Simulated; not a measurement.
# Pr6In2N2Si, PBE: a self-consistent calculation at fixed positions

Program: an electronic-structure code (development build), plane waves with its own PAW datasets. The cell is a crystal's, with a point defect. It was generated, and needn't be a real material.

## Input

Lengths are in Å, energies in eV and positions fractional. Keys for the starting density, mixing and convergence are left out.

```yaml
crystal:
  lattice:
    - [5.051232, -0.031146, -5.277069]
    - [0.043835, 5.167269, 0.07498]
    - [5.060868, 0.118815, 5.286705]
  atoms:
    - { symbol: Pr, position: [0.248104, 0.515444, 0.235988] }
    - { symbol: Pr, position: [0.743994, 0.474718, 0.764745] }
    - { symbol: Pr, position: [0.248114, 0.500892, 0.749684] }
    - { symbol: Pr, position: [0.755095, 0.492414, 0.247977] }
    - { symbol: Pr, position: [0.996517, 0.989502, 0.483671] }
    - { symbol: Pr, position: [0.501781, 0.004692, 0.014522] }
    - { symbol: In, position: [0.001737, 0.007977, 0.998952] }
    - { symbol: In, position: [0.513673, 0.994135, 0.503058] }
    - { symbol: "N", position: [0.004776, 0.50235, 0.507849] }
    - { symbol: "N", position: [0.496367, 0.489628, 0.007113] }
    - { symbol: Si, position: [0.762978, 0.964616, 0.803134] }
kpoints:
  mp_grid: { grid: [3, 4, 3], shift: [0.0, 0.5, 0.5] }
magnetization:
  spin_polarized: false
scf:
  occupations: { method: fermi_dirac }
  lower_state_search: "off"
hamiltonian:
  pseudopotentials: { kind: paw }
  xc: pbe
basis:
  ecutwfc: 420
```

## Result

- Free energy: -54209.9234 eV per cell, -4928.1749 eV per atom (its zero depends on the PAW datasets)
- Energy extrapolated to zero smearing: -54208.7138 eV per cell
- Valence electrons: 118
- k-points at the start of the run: 18
- Spin: not polarised

Electrons near each atom are the smooth valence density's integral over a sphere (radii in Å: Pr 1.40, In 1.40, N 1.02, Si 1.40). The spheres may overlap, only waves up to 11 Å⁻¹ are summed, and the values aren't ionic charges.

| Atom | Electrons |
|---|---|
| Pr 1 | 10.41 |
| Pr 2 | 10.61 |
| Pr 3 | 10.42 |
| Pr 4 | 10.43 |
| Pr 5 | 10.44 |
| Pr 6 | 10.57 |
| In 7 | 11.68 |
| In 8 | 11.43 |
| N 9 | 4.69 |
| N 10 | 4.72 |
| Si 11 | 4.02 |

Long-wave Fourier components of the smooth valence density, as its integral over the cell times exp(-iG·r), in electrons:

| h k l | d, Å | Re | Im |
|---|---|---|---|
| 0 0 1 | 7.309 | 3.24 | 1.38 |
| 1 0 0 | 7.298 | 0.47 | 4.37 |
| 1 0 -1 | 5.280 | -4.04 | 0.29 |
| 0 1 0 | 5.165 | -3.74 | -0.39 |
| 1 0 1 | 5.056 | -8.92 | -0.30 |
| 0 1 1 | 4.284 | 0.41 | -1.11 |
| 1 -1 0 | 4.231 | -2.01 | 3.09 |
| 1 1 0 | 4.201 | 1.97 | 3.80 |
| 0 1 -1 | 4.155 | -1.98 | -2.56 |
| 1 -1 -1 | 3.746 | 13.3 | -0.64 |
| 0 0 2 | 3.654 | 9.95 | 0.24 |
| 2 0 0 | 3.649 | 9.51 | -1.80 |
| 1 1 1 | 3.644 | 9.72 | -0.88 |
| 1 1 -1 | 3.640 | 13.2 | -0.47 |

This state isn't known to be the ground state.
